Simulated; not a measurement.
# Lu2Co4, PBE: a self-consistent calculation at fixed positions

Program: an electronic-structure code (development build), plane waves with its own PAW datasets. The cell is a known structure type with other elements put in, at an estimated volume. It was generated, and needn't be a real material.

## Input

Lengths are in Å, energies in eV and positions fractional. Keys for the starting density, mixing and convergence are left out.

```yaml
crystal:
  lattice:
    - [0.0, 3.464794, 3.464794]
    - [3.464794, 0.0, 3.464794]
    - [3.464794, 3.464794, 0.0]
  atoms:
    - { symbol: Lu, position: [0.0, 0.0, 0.0] }
    - { symbol: Lu, position: [0.25, 0.25, 0.25] }
    - { symbol: Co, position: [0.625, 0.625, 0.625] }
    - { symbol: Co, position: [0.125, 0.625, 0.625] }
    - { symbol: Co, position: [0.625, 0.625, 0.125] }
    - { symbol: Co, position: [0.625, 0.125, 0.625] }
kpoints:
  mp_grid: { grid: [5, 5, 5], shift: [0.0, 0.0, 0.0] }
magnetization:
  spin_polarized: false
scf:
  occupations: { method: fermi_dirac }
  lower_state_search: "off"
hamiltonian:
  pseudopotentials: { kind: paw }
  xc: pbe
basis:
  ecutwfc: 420
```

## Result

- Free energy: -49970.9447 eV per cell, -8328.4908 eV per atom (its zero depends on the PAW datasets)
- Energy extrapolated to zero smearing: -49970.8135 eV per cell
- Valence electrons: 118
- k-points at the start of the run: 10
- Spin: not polarised

Electrons near each atom are the smooth valence density's integral over a sphere (radii in Å: Lu 1.40, Co 1.39). The spheres may overlap, only waves up to 11 Å⁻¹ are summed, and the values aren't ionic charges.

| Atom | Electrons |
|---|---|
| Lu 1 | 23.08 |
| Lu 2 | 23.08 |
| Co 3 | 17.09 |
| Co 4 | 17.09 |
| Co 5 | 17.09 |
| Co 6 | 17.09 |

Long-wave Fourier components of the smooth valence density, as its integral over the cell times exp(-iG·r), in electrons:

| h k l | d, Å | Re | Im |
|---|---|---|---|
| 0 0 1 | 4.001 | -0.31 | 0.31 |
| 0 1 0 | 4.001 | -0.31 | 0.31 |
| 1 0 0 | 4.001 | -0.31 | 0.31 |
| 1 1 1 | 4.001 | -0.31 | -0.31 |
| 0 1 -1 | 2.450 | 29.9 | 0.00 |
| 1 0 -1 | 2.450 | 29.9 | 0.00 |
| 1 1 2 | 2.450 | 29.9 | 0.00 |
| 1 2 1 | 2.450 | 29.9 | 0.00 |
| 1 -1 0 | 2.450 | 29.9 | 0.00 |
| 2 1 1 | 2.450 | 29.9 | 0.00 |
| 0 1 2 | 2.089 | 27.1 | 27.1 |
| 0 2 1 | 2.089 | 27.1 | 27.1 |
| 1 0 2 | 2.089 | 27.1 | 27.1 |
| 1 1 -1 | 2.089 | 27.1 | -27.1 |

This state isn't known to be the ground state.
